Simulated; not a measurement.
# Pd3Np, r2SCAN with spin-orbit coupling: a self-consistent calculation at fixed positions

Program: an electronic-structure code (development build), plane waves with its own PAW datasets. The cell matches entry 1537923 of the Crystallography Open Database, at 1.009 times its volume per atom.

## Input

Lengths are in Å, energies in eV and positions fractional. Keys for the starting density, mixing and convergence are left out.

```yaml
crystal:
  lattice:
    - [4.080586, 0.0, 0.0]
    - [0.0, 4.080586, 0.0]
    - [0.0, 0.0, 4.080586]
  atoms:
    - { symbol: Pd, position: [0.0, 0.5, 0.5], spin: 1, spin_axis: [0.21986, 0.94281, -0.25053] }
    - { symbol: Pd, position: [0.5, 0.0, 0.5], spin: 1, spin_axis: [0.21986, 0.94281, -0.25053] }
    - { symbol: Pd, position: [0.5, 0.5, 0.0], spin: 1, spin_axis: [0.21986, 0.94281, -0.25053] }
    - { symbol: Np, position: [0.0, 0.0, 0.0], spin: 3, spin_axis: [0.21986, 0.94281, -0.25053] }
kpoints:
  mp_grid: { grid: [5, 5, 5], shift: [0.0, 0.0, 0.0] }
magnetization:
  noncollinear: true
  spin_orbit: true
scf:
  occupations: { method: cold, width: 0.0456 }
hamiltonian:
  pseudopotentials: { kind: paw_fr }
  xc: r2scan
basis:
  ecutwfc: 500
```

## Result

- Free energy: -35481.8340 eV per cell, -8870.4585 eV per atom (its zero depends on the PAW datasets)
- Energy extrapolated to zero smearing: -35481.8333 eV per cell
- Valence electrons: 69
- k-points at the start of the run: 63
- Spin: spinor wavefunctions
- Total spin moment of the cell: about (0.8, 3.2, -0.9) μB

Electrons near each atom are the smooth valence density's integral over a sphere (radii in Å: Pd 1.40, Np 1.40). The spheres may overlap, only waves up to 11 Å⁻¹ are summed, and the values aren't ionic charges. The spin moments are the program's own, under a smooth weight round each atom that overlaps its neighbours', so an atom can show some of a neighbour's spin and they needn't add up to the total.

| Atom | Electrons | Spin moment (x, y, z), μB |
|---|---|---|
| Pd 1 | 17.47 | 0.00, 0.02, -0.01 |
| Pd 2 | 17.47 | 0.01, 0.03, -0.01 |
| Pd 3 | 17.47 | 0.00, 0.02, 0.00 |
| Np 4 | 12.20 | 0.62, 2.66, -0.71 |

Long-wave Fourier components of the smooth valence density, as the integral over the cell of the density times exp(-iG·r), in electrons:

| h k l | d, Å | Re | Im |
|---|---|---|---|
| 0 0 1 | 4.081 | -4.91 | 0.00 |
| 0 1 0 | 4.081 | -4.91 | 0.00 |
| 1 0 0 | 4.081 | -4.91 | 0.00 |
| 0 1 1 | 2.885 | -5.15 | 0.00 |
| 0 1 -1 | 2.885 | -5.16 | 0.00 |
| 1 0 1 | 2.885 | -5.16 | 0.00 |
| 1 0 -1 | 2.885 | -5.15 | 0.00 |
| 1 1 0 | 2.885 | -5.16 | 0.00 |
| 1 -1 0 | 2.885 | -5.15 | 0.00 |
| 1 1 1 | 2.356 | 31.9 | 0.00 |
| 1 1 -1 | 2.356 | 31.9 | 0.00 |
| 1 -1 1 | 2.356 | 31.9 | 0.00 |
| 1 -1 -1 | 2.356 | 31.9 | 0.00 |
| 0 0 2 | 2.040 | 25.9 | 0.00 |

This state isn't known to be the ground state. An open f shell has many self-consistent states, and a run often ends in a higher one.
